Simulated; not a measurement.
# C4AsH9, r2SCAN: a self-consistent calculation at fixed positions

Program: an electronic-structure code (development build), plane waves with its own PAW datasets. The system is an isolated atom, molecule or cluster in a periodic box.

## Input

Lengths are in Å, energies in eV and positions fractional. Keys for the starting density, mixing and convergence are left out.

```yaml
crystal:
  lattice:
    - [13.808074, 0.0, 0.0]
    - [0.0, 14.944789, 0.0]
    - [0.0, 0.0, 13.175677]
  atoms:
    - { symbol: C, position: [0.554458395, 0.582634547, 0.565983947] }
    - { symbol: C, position: [0.516510049, 0.525431872, 0.478587596] }
    - { symbol: As, position: [0.446551966, 0.580845256, 0.364687167] }
    - { symbol: C, position: [0.52725526, 0.438587092, 0.48062159] }
    - { symbol: C, position: [0.582225912, 0.39179978, 0.566402018] }
    - { symbol: H, position: [0.513612561, 0.643708222, 0.567728226] }
    - { symbol: H, position: [0.6282605, 0.597692586, 0.551208831] }
    - { symbol: H, position: [0.547741556, 0.548860715, 0.634707656] }
    - { symbol: H, position: [0.46723148, 0.678483237, 0.395341924] }
    - { symbol: H, position: [0.347984808, 0.5757458, 0.40980478] }
    - { symbol: H, position: [0.501220641, 0.39801404, 0.420363195] }
    - { symbol: H, position: [0.580896716, 0.321516763, 0.554192445] }
    - { symbol: H, position: [0.652015192, 0.416457202, 0.57002513] }
    - { symbol: H, position: [0.545004679, 0.407295171, 0.635312833] }
kpoints:
  mp_grid: { grid: [1, 1, 1], shift: [0.0, 0.0, 0.0] }
magnetization:
  spin_polarized: false
scf:
  occupations: { method: fermi_dirac }
  lower_state_search: "off"
hamiltonian:
  pseudopotentials: { kind: paw }
  xc: r2scan
basis:
  ecutwfc: 500
```

## Result

- Free energy: -6014.5462 eV per cell, -429.6104 eV per atom (its zero depends on the PAW datasets)
- Energy extrapolated to zero smearing: -6014.5462 eV per cell
- Valence electrons: 40
- k-points at the start of the run: 1
- Spin: not polarised

Electrons near each atom are the smooth valence density's integral over a sphere (radii in Å: C 1.06, As 1.40, H 0.66). The spheres may overlap, only waves up to 11 Å⁻¹ are summed, and the values aren't ionic charges.

| Atom | Electrons |
|---|---|
| C 1 | 4.74 |
| C 2 | 4.53 |
| As 3 | 14.52 |
| C 4 | 4.71 |
| C 5 | 4.75 |
| H 6 | 0.90 |
| H 7 | 0.91 |
| H 8 | 0.94 |
| H 9 | 0.69 |
| H 10 | 0.72 |
| H 11 | 0.92 |
| H 12 | 0.92 |
| H 13 | 0.95 |
| H 14 | 0.91 |

Long-wave Fourier components of the smooth valence density, as the integral over the cell of the density times exp(-iG·r), in electrons:

| h k l | d, Å | Re | Im |
|---|---|---|---|
| 0 1 0 | 14.945 | -33.3 | 6.27 |
| 1 0 0 | 13.808 | -36.1 | 1.07 |
| 0 0 1 | 13.176 | -31.8 | -7.57 |
| 1 1 0 | 10.142 | 34.1 | -6.54 |
| 1 -1 0 | 10.142 | 26.1 | 5.29 |
| 0 1 1 | 9.883 | 32.6 | 3.02 |
| 0 1 -1 | 9.883 | 20.4 | -10.4 |
| 1 0 1 | 9.532 | 22.3 | 5.02 |
| 1 0 -1 | 9.532 | 35.0 | -9.43 |
| 1 1 1 | 8.037 | -27.0 | -2.83 |
| 1 1 -1 | 8.037 | -26.7 | 13.1 |
| 1 -1 1 | 8.037 | -10.4 | -6.66 |
| 1 -1 -1 | 8.037 | -31.6 | 2.86 |
| 0 2 0 | 7.472 | 17.5 | -10.5 |

This state isn't known to be the ground state.
